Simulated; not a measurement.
# CoNaO2, LDA with spin-orbit coupling: a self-consistent calculation at fixed positions

Program: an electronic-structure code (development build), plane waves with its own PAW datasets. The cell is a known structure type with other elements put in, then strained and with its atoms displaced. It was generated, and needn't be a real material.

## Input

Lengths are in Å, energies in eV and positions fractional. Keys for the starting density, mixing and convergence are left out.

```yaml
crystal:
  lattice:
    - [1.541646, 2.543223, 0.05721]
    - [-1.483823, 2.50984, 0.030436]
    - [0.029492, -1.592184, 5.092009]
  atoms:
    - { symbol: Co, position: [0.425252, 0.542749, 0.4909], spin: 3, spin_axis: [0.00553, -0.29843, 0.95442] }
    - { symbol: Na, position: [0.990563, 7.6e-05, 0.998136] }
    - { symbol: O, position: [0.204681, 0.225345, 0.705899] }
    - { symbol: O, position: [0.769528, 0.823621, 0.30148] }
kpoints:
  mp_grid: { grid: [7, 7, 4], shift: [0.5, 0.5, 0.0] }
magnetization:
  noncollinear: true
  spin_orbit: true
scf:
  occupations: { method: fermi_dirac }
hamiltonian:
  pseudopotentials: { kind: paw_fr }
  xc: lda
basis:
  ecutwfc: 420
```

## Result

- Free energy: -7640.0833 eV per cell, -1910.0208 eV per atom (its zero depends on the PAW datasets)
- Energy extrapolated to zero smearing: -7640.0743 eV per cell
- Valence electrons: 38
- k-points at the start of the run: 196
- Spin: spinor wavefunctions, with every site's spin moment under 0.01 μB

Electrons near each atom are the smooth valence density's integral over a sphere (radii in Å: Co 1.39, Na 1.40, O 0.95). The spheres may overlap, only waves up to 11 Å⁻¹ are summed, and the values aren't ionic charges.

| Atom | Electrons |
|---|---|
| Co 1 | 17.35 |
| Na 2 | 8.74 |
| O 3 | 5.60 |
| O 4 | 5.64 |

Long-wave Fourier components of the smooth valence density, as its integral over the cell times exp(-iG·r), in electrons:

| h k l | d, Å | Re | Im |
|---|---|---|---|
| 0 0 1 | 5.118 | -10.3 | -0.68 |
| 1 0 0 | 2.597 | -2.44 | -4.71 |
| 0 0 2 | 2.559 | 11.0 | 1.75 |
| 0 1 0 | 2.536 | -2.45 | 2.65 |
| 1 1 -1 | 2.478 | -6.62 | -1.23 |
| 1 0 -1 | 2.455 | 8.77 | 4.00 |
| 0 1 -1 | 2.435 | 9.09 | -2.66 |
| 1 1 0 | 2.424 | 10.3 | 3.05 |
| 1 0 1 | 2.199 | 20.5 | 5.94 |
| 0 1 1 | 2.138 | 20.7 | -2.99 |
| 1 1 -2 | 2.076 | 21.5 | 0.88 |
| 1 1 1 | 1.985 | 0.31 | -2.47 |
| 0 1 -2 | 1.968 | -1.91 | 3.24 |
| 1 0 -2 | 1.961 | -1.43 | -2.83 |

This state isn't known to be the ground state.
